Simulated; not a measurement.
# Pt3In3Y3, PBEsol with spin-orbit coupling: a self-consistent calculation at fixed positions

Program: an electronic-structure code (development build), plane waves with its own PAW datasets. The cell is a known structure type with other elements put in, at an estimated volume. It was generated, and needn't be a real material.

## Input

Lengths are in Å, energies in eV and positions fractional. Keys for the starting density, mixing and convergence are left out.

```yaml
crystal:
  lattice:
    - [3.774784, 6.538118, 0.0]
    - [-3.774784, 6.538118, 0.0]
    - [0.0, 0.0, 3.904881]
  atoms:
    - { symbol: Pt, position: [0.0, 0.0, 0.5] }
    - { symbol: In, position: [0.245, 0.755, 0.0] }
    - { symbol: In, position: [0.755, 0.0, 0.0] }
    - { symbol: In, position: [0.0, 0.245, 0.0] }
    - { symbol: "Y", position: [0.585, 0.415, 0.5] }
    - { symbol: "Y", position: [0.415, 0.0, 0.5] }
    - { symbol: "Y", position: [0.0, 0.585, 0.5] }
    - { symbol: Pt, position: [0.3333, 0.3334, 0.0] }
    - { symbol: Pt, position: [0.6667, 0.6666, 0.0] }
kpoints:
  mp_grid: { grid: [3, 3, 5], shift: [0.0, 0.0, 0.5] }
magnetization:
  noncollinear: true
  spin_orbit: true
scf:
  occupations: { method: fermi_dirac, width: 0.0303 }
hamiltonian:
  pseudopotentials: { kind: paw_fr }
  xc: pbesol
basis:
  ecutwfc: 420
```

## Result

- Free energy: -65231.5608 eV per cell, -7247.9512 eV per atom (its zero depends on the PAW datasets)
- Energy extrapolated to zero smearing: -65231.5523 eV per cell
- Valence electrons: 126
- k-points at the start of the run: 12
- Spin: spinor wavefunctions, with every site's spin moment under 0.01 μB

Electrons near each atom are the smooth valence density's integral over a sphere (radii in Å: Pt 1.40, In 1.40, Y 1.40). The spheres may overlap, only waves up to 11 Å⁻¹ are summed, and the values aren't ionic charges.

| Atom | Electrons |
|---|---|
| Pt 1 | 17.18 |
| In 2 | 11.66 |
| In 3 | 11.66 |
| In 4 | 11.66 |
| Y 5 | 8.87 |
| Y 6 | 8.87 |
| Y 7 | 8.87 |
| Pt 8 | 17.01 |
| Pt 9 | 17.01 |

Long-wave Fourier components of the smooth valence density, as its integral over the cell times exp(-iG·r), in electrons:

| h k l | d, Å | Re | Im |
|---|---|---|---|
| 1 1 0 | 6.538 | 5.50 | 0.00 |
| 1 0 0 | 6.538 | 5.50 | 0.00 |
| 0 1 0 | 6.538 | 5.48 | 0.00 |
| 0 0 1 | 3.905 | 20.6 | 0.00 |
| 2 1 0 | 3.775 | 22.4 | -4.95 |
| 1 2 0 | 3.775 | 22.4 | 4.95 |
| 1 -1 0 | 3.775 | 22.4 | 4.95 |
| 1 0 1 | 3.353 | -10.9 | 0.00 |
| 1 0 -1 | 3.353 | -10.9 | 0.00 |
| 1 1 1 | 3.353 | -10.9 | 0.00 |
| 1 1 -1 | 3.353 | -10.9 | 0.00 |
| 0 1 1 | 3.353 | -10.9 | 0.00 |
| 0 1 -1 | 3.353 | -10.9 | 0.00 |
| 2 2 0 | 3.269 | 3.16 | 0.00 |

This state isn't known to be the ground state.
